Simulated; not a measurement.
# H3Be2Cs5, r2SCAN: a self-consistent calculation at fixed positions

Program: an electronic-structure code (development build), plane waves with its own PAW datasets. The system is an isolated atom, molecule or cluster in a periodic box.

## Input

Lengths are in Å, energies in eV and positions fractional. Keys for the starting density, mixing and convergence are left out.

```yaml
crystal:
  lattice:
    - [14.152445, 0.0, 0.0]
    - [0.0, 16.996072, 0.0]
    - [0.0, 0.0, 12.81425]
  atoms:
    - { symbol: H, position: [0.540665249, 0.519994336, 0.529855327] }
    - { symbol: Be, position: [0.629042433, 0.475614633, 0.50994168] }
    - { symbol: H, position: [0.616604431, 0.406239106, 0.453256248] }
    - { symbol: Cs, position: [0.453420592, 0.481995509, 0.309726876] }
    - { symbol: Cs, position: [0.647601859, 0.687889562, 0.546935047] }
    - { symbol: Cs, position: [0.38184002, 0.517553837, 0.690273124] }
    - { symbol: H, position: [0.719559579, 0.497524203, 0.553679094] }
    - { symbol: Cs, position: [0.280440421, 0.766480302, 0.500128003] }
    - { symbol: Be, position: [0.47872499, 0.695303164, 0.336371407] }
    - { symbol: Cs, position: [0.555019381, 0.233519698, 0.497310651] }
kpoints:
  mp_grid: { grid: [1, 1, 1], shift: [0.0, 0.0, 0.0] }
magnetization:
  spin_polarized: false
scf:
  occupations: { method: fermi_dirac }
  lower_state_search: "off"
hamiltonian:
  pseudopotentials: { kind: paw }
  xc: r2scan
basis:
  ecutwfc: 500
```

## Result

- Free energy: -28659.5548 eV per cell, -2865.9555 eV per atom (its zero depends on the PAW datasets)
- Energy extrapolated to zero smearing: -28659.3760 eV per cell
- Valence electrons: 52
- k-points at the start of the run: 1
- Spin: not polarised

Electrons near each atom are the smooth valence density's integral over a sphere (radii in Å: H 0.66, Be 1.31, Cs 1.40). The spheres may overlap, only waves up to 11 Å⁻¹ are summed, and the values aren't ionic charges.

| Atom | Electrons |
|---|---|
| H 1 | 0.68 |
| Be 2 | 2.12 |
| H 3 | 0.71 |
| Cs 4 | 6.67 |
| Cs 5 | 6.67 |
| Cs 6 | 6.66 |
| H 7 | 0.67 |
| Cs 8 | 6.66 |
| Be 9 | 1.14 |
| Cs 10 | 6.66 |

Long-wave Fourier components of the smooth valence density, as its integral over the cell times exp(-iG·r), in electrons:

| h k l | d, Å | Re | Im |
|---|---|---|---|
| 0 1 0 | 16.996 | -24.1 | 9.00 |
| 1 0 0 | 14.152 | -34.1 | -3.89 |
| 0 0 1 | 12.814 | -36.4 | 0.93 |
| 1 1 0 | 10.876 | 23.9 | 1.84 |
| 1 -1 0 | 10.876 | 12.3 | 1.35 |
| 0 1 1 | 10.232 | 9.79 | -7.93 |
| 0 1 -1 | 10.232 | 14.7 | -6.45 |
| 1 0 1 | 9.499 | 22.9 | 0.83 |
| 1 0 -1 | 9.499 | 21.6 | -2.97 |
| 0 2 0 | 8.498 | -2.80 | -5.11 |
| 1 1 1 | 8.292 | -14.3 | -0.63 |
| 1 1 -1 | 8.292 | -13.6 | 4.30 |
| 1 -1 1 | 8.292 | -6.25 | 3.70 |
| 1 -1 -1 | 8.292 | -0.58 | 4.42 |

This state isn't known to be the ground state.
